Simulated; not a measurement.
# Bi4N8Th8, r2SCAN: a self-consistent calculation at fixed positions

Program: an electronic-structure code (development build), plane waves with its own PAW datasets. The cell is strained, with displaced atoms. It was generated, and needn't be a real material.

## Input

Lengths are in Å, energies in eV and positions fractional. Keys for the starting density, mixing and convergence are left out.

```yaml
crystal:
  lattice:
    - [-2.056144, 1.987774, 6.969476]
    - [7.860695, 0.115986, -0.143573]
    - [0.115986, 8.276308, -0.062599]
  atoms:
    - { symbol: Bi, position: [0.007102, 0.995556, 0.008812] }
    - { symbol: Bi, position: [0.972566, 0.514911, 0.005175] }
    - { symbol: Bi, position: [0.010397, 0.015156, 0.517868] }
    - { symbol: Bi, position: [0.976623, 0.512824, 0.501739] }
    - { symbol: "N", position: [0.494031, 0.388411, 0.86684] }
    - { symbol: "N", position: [0.460928, 0.859819, 0.889035] }
    - { symbol: "N", position: [0.50057, 0.364037, 0.381105] }
    - { symbol: "N", position: [0.511514, 0.876992, 0.356705] }
    - { symbol: "N", position: [0.493185, 0.120657, 0.618373] }
    - { symbol: "N", position: [0.484395, 0.615507, 0.625958] }
    - { symbol: "N", position: [0.487531, 0.12114, 0.128135] }
    - { symbol: "N", position: [0.500481, 0.612155, 0.143025] }
    - { symbol: Th, position: [0.680067, 0.186199, 0.324041] }
    - { symbol: Th, position: [0.670337, 0.676, 0.32766] }
    - { symbol: Th, position: [0.669856, 0.175211, 0.840522] }
    - { symbol: Th, position: [0.663115, 0.662116, 0.837818] }
    - { symbol: Th, position: [0.330097, 0.326223, 0.182891] }
    - { symbol: Th, position: [0.318166, 0.812949, 0.158496] }
    - { symbol: Th, position: [0.32777, 0.340825, 0.662507] }
    - { symbol: Th, position: [0.345672, 0.848508, 0.66817] }
kpoints:
  mp_grid: { grid: [3, 3, 3], shift: [0.0, 0.5, 0.5] }
magnetization:
  spin_polarized: false
scf:
  occupations: { method: gaussian, width: 0.0424 }
  lower_state_search: "off"
hamiltonian:
  pseudopotentials: { kind: paw }
  xc: r2scan
basis:
  ecutwfc: 500
```

## Result

- Free energy: -158710.9410 eV per cell, -7935.5471 eV per atom (its zero depends on the PAW datasets)
- Energy extrapolated to zero smearing: -158710.9385 eV per cell
- Valence electrons: 196
- k-points at the start of the run: 14
- Spin: not polarised

Electrons near each atom are the smooth valence density's integral over a sphere (radii in Å: Bi 1.40, N 1.02, Th 1.40). The spheres may overlap, only waves up to 11 Å⁻¹ are summed, and the values aren't ionic charges.

| Atom | Electrons |
|---|---|
| Bi 1 | 12.92 |
| Bi 2 | 12.96 |
| Bi 3 | 12.91 |
| Bi 4 | 12.93 |
| N 5 | 5.07 |
| N 6 | 5.10 |
| N 7 | 5.12 |
| N 8 | 4.99 |
| N 9 | 5.09 |
| N 10 | 5.09 |
| N 11 | 5.03 |
| N 12 | 5.12 |
| Th 13 | 8.70 |
| Th 14 | 8.77 |
| Th 15 | 8.55 |
| Th 16 | 8.72 |
| Th 17 | 8.76 |
| Th 18 | 8.72 |
| Th 19 | 8.82 |
| Th 20 | 8.89 |

Long-wave Fourier components of the smooth valence density, as the integral over the cell of the density times exp(-iG·r), in electrons:

| h k l | d, Å | Re | Im |
|---|---|---|---|
| 0 0 1 | 7.960 | 0.62 | -1.59 |
| 0 1 0 | 7.490 | -2.21 | 0.95 |
| 1 0 0 | 6.945 | -22.3 | 0.84 |
| 1 0 1 | 6.126 | 2.01 | 0.77 |
| 1 -1 0 | 6.097 | 0.94 | -7.03 |
| 0 1 1 | 5.779 | 0.43 | 4.85 |
| 1 -1 1 | 5.236 | -1.80 | -1.42 |
| 0 1 -1 | 5.180 | 0.44 | 3.04 |
| 1 0 -1 | 4.643 | -1.49 | 0.07 |
| 1 -1 -1 | 4.523 | -1.80 | -2.29 |
| 1 1 0 | 4.463 | 2.20 | -4.69 |
| 1 1 1 | 4.366 | 3.99 | 0.98 |
| 0 0 2 | 3.980 | 15.0 | -4.35 |
| 1 0 2 | 3.949 | 17.2 | -2.13 |

This state isn't known to be the ground state.
